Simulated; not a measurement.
# Pd4In8, r2SCAN: a self-consistent calculation at fixed positions

Program: an electronic-structure code (development build), plane waves with its own PAW datasets. The cell is disordered. It was generated, and needn't be a real material.

## Input

Lengths are in Å, energies in eV and positions fractional. Keys for the starting density, mixing and convergence are left out.

```yaml
crystal:
  lattice:
    - [5.974121, -0.049151, -0.678117]
    - [-0.734015, 7.016059, -0.28094]
    - [0.372195, 0.581268, 6.177069]
  atoms:
    - { symbol: Pd, position: [0.255699, 0.565001, 0.162284] }
    - { symbol: Pd, position: [0.394875, 0.866736, 0.854792] }
    - { symbol: Pd, position: [0.693576, 0.4529, 0.969739] }
    - { symbol: Pd, position: [0.631382, 0.292922, 0.378958] }
    - { symbol: In, position: [0.776996, 0.119766, 0.765099] }
    - { symbol: In, position: [0.018882, 0.202342, 0.153059] }
    - { symbol: In, position: [0.712234, 0.712978, 0.618433] }
    - { symbol: In, position: [0.934228, 0.815281, 0.02568] }
    - { symbol: In, position: [0.302316, 0.246826, 0.798069] }
    - { symbol: In, position: [0.13825, 0.580254, 0.623778] }
    - { symbol: In, position: [0.479132, 0.912927, 0.295452] }
    - { symbol: In, position: [0.093191, 0.967484, 0.518482] }
kpoints:
  mp_grid: { grid: [3, 3, 3], shift: [0.5, 0.5, 0.5] }
magnetization:
  spin_polarized: false
scf:
  occupations: { method: cold, width: 0.0372 }
  lower_state_search: "off"
hamiltonian:
  pseudopotentials: { kind: paw }
  xc: r2scan
basis:
  ecutwfc: 500
```

## Result

- Free energy: -72837.5774 eV per cell, -6069.7981 eV per atom (its zero depends on the PAW datasets)
- Energy extrapolated to zero smearing: -72837.5773 eV per cell
- Valence electrons: 176
- k-points at the start of the run: 14
- Spin: not polarised

Electrons near each atom are the smooth valence density's integral over a sphere (radii in Å: Pd 1.40, In 1.40). The spheres may overlap, only waves up to 11 Å⁻¹ are summed, and the values aren't ionic charges.

| Atom | Electrons |
|---|---|
| Pd 1 | 17.16 |
| Pd 2 | 17.35 |
| Pd 3 | 17.22 |
| Pd 4 | 17.14 |
| In 5 | 11.59 |
| In 6 | 11.55 |
| In 7 | 11.60 |
| In 8 | 11.51 |
| In 9 | 11.53 |
| In 10 | 11.48 |
| In 11 | 11.49 |
| In 12 | 11.67 |

Long-wave Fourier components of the smooth valence density, as its integral over the cell times exp(-iG·r), in electrons:

| h k l | d, Å | Re | Im |
|---|---|---|---|
| 0 1 0 | 7.013 | 0.63 | 3.32 |
| 0 0 1 | 6.201 | 13.9 | 7.70 |
| 1 0 0 | 5.971 | -7.50 | -0.71 |
| 1 -1 0 | 4.801 | -13.4 | -3.18 |
| 0 1 1 | 4.745 | -18.2 | 11.0 |
| 0 1 -1 | 4.552 | -1.98 | -7.27 |
| 1 0 -1 | 4.410 | 3.72 | -1.57 |
| 1 1 0 | 4.328 | 17.9 | -1.88 |
| 1 0 1 | 4.200 | -3.09 | -2.48 |
| 1 -1 -1 | 3.927 | -5.55 | -2.15 |
| 1 -1 1 | 3.678 | 7.76 | 11.1 |
| 1 1 -1 | 3.565 | -3.69 | 3.45 |
| 1 1 1 | 3.534 | 6.91 | -23.3 |
| 0 2 0 | 3.507 | -4.95 | 9.88 |

This state isn't known to be the ground state.
